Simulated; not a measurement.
# Zn2H2CaP2, a composed functional: a self-consistent calculation at fixed positions

Program: an electronic-structure code (development build), plane waves with its own PAW datasets. The cell is a known structure type with other elements put in, at an estimated volume, with no exact symmetry. It was generated, and needn't be a real material.

## Input

Lengths are in Å, energies in eV and positions fractional. Keys for the starting density, mixing and convergence are left out.

```yaml
crystal:
  lattice:
    - [2.53476001, 4.44048262, 0.03442728]
    - [-2.62944221, 4.49514738, 0.02999278]
    - [0.00656658, 0.05507078, 7.79818093]
  atoms:
    - { symbol: Zn, position: [0.674312, 0.657179, 0.699607] }
    - { symbol: Zn, position: [0.338019, 0.329045, 0.296845] }
    - { symbol: H, position: [0.666633, 0.66322, 0.447808] }
    - { symbol: H, position: [0.335968, 0.327352, 0.553093] }
    - { symbol: Ca, position: [0.992559, 0.002414, 0.997595] }
    - { symbol: P, position: [0.672393, 0.66772, 0.251607] }
    - { symbol: P, position: [0.33194, 0.330631, 0.750768] }
kpoints:
  mp_grid: { grid: [4, 4, 3], shift: [0.5, 0.5, 0.5] }
magnetization:
  spin_polarized: false
scf:
  occupations: { method: fermi_dirac }
  lower_state_search: "off"
hamiltonian:
  pseudopotentials: { kind: paw }
  xc:
    exchange: { pbe: { weight: 1.0, kappa: 1.24, mu: 0.2403 } }
    correlation: lda
basis:
  ecutwfc: 420
```

## Result

- Free energy: -10167.7717 eV per cell, -1452.5388 eV per atom (its zero depends on the PAW datasets)
- Energy extrapolated to zero smearing: -10167.7080 eV per cell
- Valence electrons: 46
- k-points at the start of the run: 24
- Spin: not polarised

Electrons near each atom are the smooth valence density's integral over a sphere (radii in Å: Zn 1.40, H 0.66, Ca 1.40, P 1.39). The spheres may overlap, only waves up to 11 Å⁻¹ are summed, and the values aren't ionic charges.

| Atom | Electrons |
|---|---|
| Zn 1 | 10.91 |
| Zn 2 | 10.90 |
| H 3 | 0.71 |
| H 4 | 0.70 |
| Ca 5 | 8.22 |
| P 6 | 4.34 |
| P 7 | 4.33 |

Long-wave Fourier components of the smooth valence density, as its integral over the cell times exp(-iG·r), in electrons:

| h k l | d, Å | Re | Im |
|---|---|---|---|
| 0 0 1 | 7.798 | 0.16 | 0.06 |
| 0 1 0 | 4.512 | -7.11 | -0.60 |
| 1 1 0 | 4.467 | -7.00 | 0.20 |
| 1 0 0 | 4.430 | -6.62 | 0.76 |
| 0 1 1 | 3.915 | 0.03 | -0.68 |
| 1 1 1 | 3.900 | 20.7 | 0.68 |
| 0 0 2 | 3.899 | -13.7 | -0.07 |
| 0 1 -1 | 3.896 | 20.5 | 0.33 |
| 1 0 1 | 3.866 | -0.36 | 0.65 |
| 1 1 -1 | 3.852 | -0.53 | 0.22 |
| 1 0 -1 | 3.837 | 20.5 | -0.68 |
| 1 1 2 | 2.958 | 5.95 | 0.26 |
| 0 1 2 | 2.958 | 21.3 | 1.04 |
| 0 1 -2 | 2.942 | 6.15 | -0.24 |

This state isn't known to be the ground state.
